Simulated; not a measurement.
# LuN, PBE: a self-consistent calculation at fixed positions

Program: an electronic-structure code (development build), plane waves with its own PAW datasets. The cell is disordered. It was generated, and needn't be a real material.

## Input

Lengths are in Å, energies in eV and positions fractional. Keys for the starting density, mixing and convergence are left out.

```yaml
crystal:
  lattice:
    - [2.971385, -0.282666, 0.167281]
    - [-0.152104, 3.409385, -0.519012]
    - [0.210789, 0.450797, 2.988361]
  atoms:
    - { symbol: Lu, position: [0.465754, 0.665412, 0.528066] }
    - { symbol: "N", position: [0.817754, 0.285859, 0.987485] }
kpoints:
  mp_grid: { grid: [6, 5, 6], shift: [0.5, 0.5, 0.0] }
magnetization:
  spin_polarized: false
scf:
  occupations: { method: fermi_dirac }
  lower_state_search: "off"
hamiltonian:
  pseudopotentials: { kind: paw }
  xc: pbe
basis:
  ecutwfc: 420
```

## Result

- Free energy: -15117.7068 eV per cell, -7558.8534 eV per atom (its zero depends on the PAW datasets)
- Energy extrapolated to zero smearing: -15117.7063 eV per cell
- Valence electrons: 30
- k-points at the start of the run: 90
- Spin: not polarised

Electrons near each atom are the smooth valence density's integral over a sphere (radii in Å: Lu 1.40, N 1.02). The spheres may overlap, only waves up to 11 Å⁻¹ are summed, and the values aren't ionic charges.

| Atom | Electrons |
|---|---|
| Lu 1 | 22.98 |
| N 2 | 4.71 |

Long-wave Fourier components of the smooth valence density, as its integral over the cell times exp(-iG·r), in electrons:

| h k l | d, Å | Re | Im |
|---|---|---|---|
| 0 1 0 | 3.415 | -10.3 | 12.1 |
| 0 0 1 | 3.011 | -13.4 | 3.30 |
| 1 0 0 | 2.939 | -15.2 | -0.46 |
| 1 -1 0 | 2.408 | 1.92 | 14.7 |
| 0 1 1 | 2.272 | 4.54 | -15.8 |
| 0 1 -1 | 2.245 | 8.38 | -13.0 |
| 1 0 1 | 2.231 | 14.8 | 2.83 |
| 1 1 0 | 2.083 | 10.6 | -11.0 |
| 1 0 -1 | 1.996 | 12.5 | 6.49 |
| 1 -1 1 | 1.961 | -7.63 | -10.7 |
| 1 -1 -1 | 1.809 | -3.01 | -10.8 |
| 1 1 1 | 1.786 | -4.65 | 8.51 |
| 0 2 0 | 1.708 | -6.33 | -8.47 |
| 1 1 -1 | 1.648 | -7.00 | 5.20 |

This state isn't known to be the ground state.
